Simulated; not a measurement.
# Sb2I5, a composed functional: a self-consistent calculation at fixed positions

Program: an electronic-structure code (development build), plane waves with its own PAW datasets. The cell is a crystal's, with a point defect. It was generated, and needn't be a real material.

## Input

Lengths are in Å, energies in eV and positions fractional. Keys for the starting density, mixing and convergence are left out.

```yaml
crystal:
  lattice:
    - [3.770729, 6.608345, 0.052929]
    - [-3.772188, 6.609187, 0.063441]
    - [-0.009304, -4.343268, 6.948784]
  atoms:
    - { symbol: Sb, position: [0.165925, 0.192628, 0.550788] }
    - { symbol: Sb, position: [0.812316, 0.811452, 0.440131] }
    - { symbol: I, position: [0.455165, 0.078098, 0.252974] }
    - { symbol: I, position: [0.767424, 0.389968, 0.246649] }
    - { symbol: I, position: [0.562936, 0.903969, 0.755292] }
    - { symbol: I, position: [0.246486, 0.590799, 0.746488] }
    - { symbol: I, position: [0.913133, 0.258216, 0.777767] }
kpoints:
  mp_grid: { grid: [3, 3, 3], shift: [0.0, 0.5, 0.0] }
magnetization:
  spin_polarized: false
scf:
  occupations: { method: fermi_dirac }
  lower_state_search: "off"
hamiltonian:
  pseudopotentials: { kind: paw }
  xc: { exchange: r2scan, correlation: pbe }
basis:
  ecutwfc: 500
```

## Result

- Free energy: -50636.1417 eV per cell, -7233.7345 eV per atom (its zero depends on the PAW datasets)
- Energy extrapolated to zero smearing: -50636.0787 eV per cell
- Valence electrons: 115
- k-points at the start of the run: 14
- Spin: not polarised

Electrons near each atom are the smooth valence density's integral over a sphere (radii in Å: Sb 1.40, I 1.40). The spheres may overlap, only waves up to 11 Å⁻¹ are summed, and the values aren't ionic charges.

| Atom | Electrons |
|---|---|
| Sb 1 | 12.73 |
| Sb 2 | 12.82 |
| I 3 | 15.09 |
| I 4 | 15.05 |
| I 5 | 15.04 |
| I 6 | 15.03 |
| I 7 | 15.02 |

Long-wave Fourier components of the smooth valence density, as its integral over the cell times exp(-iG·r), in electrons:

| h k l | d, Å | Re | Im |
|---|---|---|---|
| 0 0 1 | 6.987 | -21.9 | 14.3 |
| 0 1 0 | 6.273 | 9.93 | -14.9 |
| 1 1 -1 | 6.270 | 16.7 | -9.24 |
| 1 0 0 | 6.264 | -2.05 | 10.1 |
| 1 1 0 | 5.635 | -22.5 | -13.2 |
| 1 0 -1 | 5.539 | -27.4 | -9.94 |
| 0 1 -1 | 5.527 | 1.52 | 0.71 |
| 0 1 1 | 4.115 | -15.9 | -4.46 |
| 1 0 1 | 4.105 | 9.67 | 11.5 |
| 1 1 -2 | 4.071 | 0.79 | 10.1 |
| 1 2 -1 | 3.804 | -11.6 | 8.24 |
| 2 1 -1 | 3.804 | 1.88 | -8.78 |
| 1 -1 0 | 3.771 | -16.7 | 14.8 |
| 1 1 1 | 3.569 | 13.5 | 4.21 |

This state isn't known to be the ground state.
